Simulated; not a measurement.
# N4S4Sr2C4, r2SCAN: a self-consistent calculation at fixed positions

Program: an electronic-structure code (development build), plane waves with its own PAW datasets. The cell matches entry 1532305 of the Crystallography Open Database, at 0.996 times its volume per atom.

## Input

Lengths are in Å, energies in eV and positions fractional. Keys for the starting density, mixing and convergence are left out.

```yaml
crystal:
  lattice:
    - [4.920865, 3.310037, 0.0]
    - [4.920865, -3.310037, 0.0]
    - [0.184272, 0.0, -8.182886]
  atoms:
    - { symbol: "N", position: [0.7204, 0.1626, 0.4471] }
    - { symbol: "N", position: [0.8374, 0.2796, 0.0529] }
    - { symbol: "N", position: [0.2796, 0.8374, 0.5529] }
    - { symbol: "N", position: [0.1626, 0.7204, 0.9471] }
    - { symbol: S, position: [0.2433, 0.3501, 0.3261] }
    - { symbol: S, position: [0.6499, 0.7567, 0.1739] }
    - { symbol: S, position: [0.7567, 0.6499, 0.6739] }
    - { symbol: S, position: [0.3501, 0.2433, 0.8261] }
    - { symbol: Sr, position: [0.098, 0.902, 0.25] }
    - { symbol: Sr, position: [0.902, 0.098, 0.75] }
    - { symbol: C, position: [0.5198, 0.2412, 0.3972] }
    - { symbol: C, position: [0.7588, 0.4802, 0.1028] }
    - { symbol: C, position: [0.4802, 0.7588, 0.6028] }
    - { symbol: C, position: [0.2412, 0.5198, 0.8972] }
kpoints:
  mp_grid: { grid: [4, 4, 3], shift: [0.5, 0.5, 0.0] }
magnetization:
  spin_polarized: false
scf:
  occupations: { method: gaussian, width: 0.0119 }
  lower_state_search: "off"
hamiltonian:
  pseudopotentials: { kind: paw }
  xc: r2scan
basis:
  ecutwfc: 500
```

## Result

- Free energy: -13287.3080 eV per cell, -949.0934 eV per atom (its zero depends on the PAW datasets)
- Energy extrapolated to zero smearing: -13287.3080 eV per cell
- Valence electrons: 80
- k-points at the start of the run: 16
- Spin: not polarised

Electrons near each atom are the smooth valence density's integral over a sphere (radii in Å: N 1.02, S 1.32, Sr 1.40, C 1.06). The spheres may overlap, only waves up to 11 Å⁻¹ are summed, and the values aren't ionic charges.

| Atom | Electrons |
|---|---|
| N 1 | 5.34 |
| N 2 | 5.34 |
| N 3 | 5.34 |
| N 4 | 5.34 |
| S 5 | 5.69 |
| S 6 | 5.69 |
| S 7 | 5.69 |
| S 8 | 5.69 |
| Sr 9 | 7.97 |
| Sr 10 | 7.97 |
| C 11 | 4.81 |
| C 12 | 4.81 |
| C 13 | 4.81 |
| C 14 | 4.81 |

Long-wave Fourier components of the smooth valence density, as its integral over the cell times exp(-iG·r), in electrons:

| h k l | d, Å | Re | Im |
|---|---|---|---|
| 0 1 0 | 5.493 | 3.91 | 0.00 |
| 1 0 0 | 5.493 | 3.91 | 0.00 |
| 1 1 0 | 4.920 | 13.2 | 0.00 |
| 0 1 1 | 4.587 | -8.27 | 0.00 |
| 1 0 1 | 4.587 | 8.27 | 0.00 |
| 0 1 -1 | 4.534 | -8.18 | 0.00 |
| 1 0 -1 | 4.534 | 8.18 | 0.00 |
| 0 0 2 | 4.091 | -4.93 | 0.00 |
| 1 -1 0 | 3.310 | -2.27 | 0.00 |
| 0 1 2 | 3.301 | 6.71 | 0.00 |
| 1 0 2 | 3.301 | 6.71 | 0.00 |
| 0 1 -2 | 3.262 | -17.7 | 0.00 |
| 1 0 -2 | 3.262 | -17.7 | 0.00 |
| 1 1 2 | 3.181 | -15.8 | 0.00 |

This state isn't known to be the ground state.
